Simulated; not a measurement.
# Tl3, a composed functional: a self-consistent calculation at fixed positions

Program: an electronic-structure code (development build), plane waves with its own PAW datasets. The cell is a crystal's, with a point defect. It was generated, and needn't be a real material.

## Input

Lengths are in Å, energies in eV and positions fractional. Keys for the starting density, mixing and convergence are left out.

```yaml
crystal:
  lattice:
    - [4.904931, 0.076967, -0.10461]
    - [0.076967, 4.731908, 0.228187]
    - [-0.10461, 0.228187, 4.915587]
  atoms:
    - { symbol: Tl, position: [0.996655, 0.532076, 0.509188] }
    - { symbol: Tl, position: [0.510743, 0.007236, 0.480154] }
    - { symbol: Tl, position: [0.500159, 0.522149, 0.014379] }
kpoints:
  mp_grid: { grid: [2, 3, 2], shift: [0, 0, 0] }
magnetization:
  spin_polarized: false
scf:
  occupations: { method: fermi_dirac }
hamiltonian:
  pseudopotentials: { kind: paw }
  xc:
    exchange: pbe
    correlation: pbe
    exx: { coeff: 0.353, omega: 0.297 }
basis:
  ecutwfc: 420
```

## Result

The hybrid ran on the mesh above. Its free energy and density were then corrected to a 4×4×4 mesh, by adding the change that a PBE run showed between the two meshes.

- Free energy: -34346.6547 eV per cell, -11448.8849 eV per atom (its zero depends on the PAW datasets)
- Valence electrons: 39
- k-points at the start of the run: 8
- Spin: not polarised

Electrons near each atom are the smooth valence density's integral over a sphere (radii in Å: Tl 1.40). The spheres may overlap, only waves up to 11 Å⁻¹ are summed, and the values aren't ionic charges.

| Atom | Electrons |
|---|---|
| Tl 1 | 11.20 |
| Tl 2 | 11.21 |
| Tl 3 | 11.20 |

Long-wave Fourier components of the smooth valence density, as its integral over the cell times exp(-iG·r), in electrons:

| h k l | d, Å | Re | Im |
|---|---|---|---|
| 1 0 0 | 4.899 | -9.94 | 0.89 |
| 0 0 1 | 4.895 | -9.89 | -1.56 |
| 0 1 0 | 4.714 | -9.47 | 2.86 |
| 0 1 1 | 3.570 | -8.16 | -0.88 |
| 1 0 -1 | 3.543 | -8.18 | -2.91 |
| 1 1 0 | 3.458 | -7.79 | 1.20 |
| 1 0 1 | 3.388 | -7.66 | 1.44 |
| 1 -1 0 | 3.339 | -7.50 | -0.46 |
| 0 1 -1 | 3.244 | -7.34 | 0.54 |
| 1 -1 -1 | 2.894 | 19.4 | 2.37 |
| 1 1 1 | 2.877 | 19.4 | -2.98 |
| 1 1 -1 | 2.775 | 18.8 | -2.58 |
| 1 -1 1 | 2.640 | 17.7 | 1.87 |
| 2 0 0 | 2.450 | 16.1 | -0.51 |

This state isn't known to be the ground state.
